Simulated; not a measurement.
# TlAlF4, PBE: a self-consistent calculation at fixed positions

Program: an electronic-structure code (development build), plane waves with its own PAW datasets. The cell is strained, with displaced atoms. It was generated, and needn't be a real material.

## Input

Lengths are in Å, energies in eV and positions fractional. Keys for the starting density, mixing and convergence are left out.

```yaml
crystal:
  lattice:
    - [3.594645, -0.059638, -0.027075]
    - [-0.059638, 3.613946, 0.000406]
    - [-0.047586, 0.000714, 6.310108]
  atoms:
    - { symbol: Tl, position: [0.448997, 0.482962, 0.509039] }
    - { symbol: Al, position: [0.001185, 0.003941, 0.016366] }
    - { symbol: F, position: [0.484987, 0.087576, 0.006674] }
    - { symbol: F, position: [0.954084, 0.479817, 0.033331] }
    - { symbol: F, position: [0.022542, 0.037866, 0.276079] }
    - { symbol: F, position: [0.928185, 0.023208, 0.747106] }
kpoints:
  mp_grid: { grid: [5, 5, 3], shift: [0.5, 0.0, 0.0] }
magnetization:
  spin_polarized: false
scf:
  occupations: { method: fermi_dirac }
  lower_state_search: "off"
hamiltonian:
  pseudopotentials: { kind: paw }
  xc: pbe
basis:
  ecutwfc: 420
```

## Result

- Free energy: -15220.7247 eV per cell, -2536.7875 eV per atom (its zero depends on the PAW datasets)
- Energy extrapolated to zero smearing: -15220.7247 eV per cell
- Valence electrons: 44
- k-points at the start of the run: 38
- Spin: not polarised

Electrons near each atom are the smooth valence density's integral over a sphere (radii in Å: Tl 1.40, Al 1.40, F 0.96). The spheres may overlap, only waves up to 11 Å⁻¹ are summed, and the values aren't ionic charges.

| Atom | Electrons |
|---|---|
| Tl 1 | 11.10 |
| Al 2 | 5.60 |
| F 3 | 6.84 |
| F 4 | 6.85 |
| F 5 | 6.81 |
| F 6 | 6.78 |

Long-wave Fourier components of the smooth valence density, as its integral over the cell times exp(-iG·r), in electrons:

| h k l | d, Å | Re | Im |
|---|---|---|---|
| 0 0 1 | 6.310 | 3.01 | -1.15 |
| 0 1 0 | 3.612 | 3.56 | -7.06 |
| 1 0 0 | 3.593 | 4.12 | 0.33 |
| 0 0 2 | 3.155 | 7.46 | -2.09 |
| 1 0 -1 | 3.143 | 8.86 | 5.14 |
| 0 1 -1 | 3.135 | 6.72 | -3.38 |
| 0 1 1 | 3.135 | 5.27 | -2.04 |
| 1 0 1 | 3.102 | 3.11 | 1.57 |
| 1 -1 0 | 2.591 | 6.10 | 0.71 |
| 1 1 0 | 2.506 | 5.58 | 2.09 |
| 1 -1 -1 | 2.406 | -11.8 | -5.53 |
| 1 0 -2 | 2.389 | -14.8 | -2.75 |
| 1 -1 1 | 2.388 | -16.8 | -4.15 |
| 0 1 -2 | 2.376 | -14.2 | -5.27 |

This state isn't known to be the ground state.
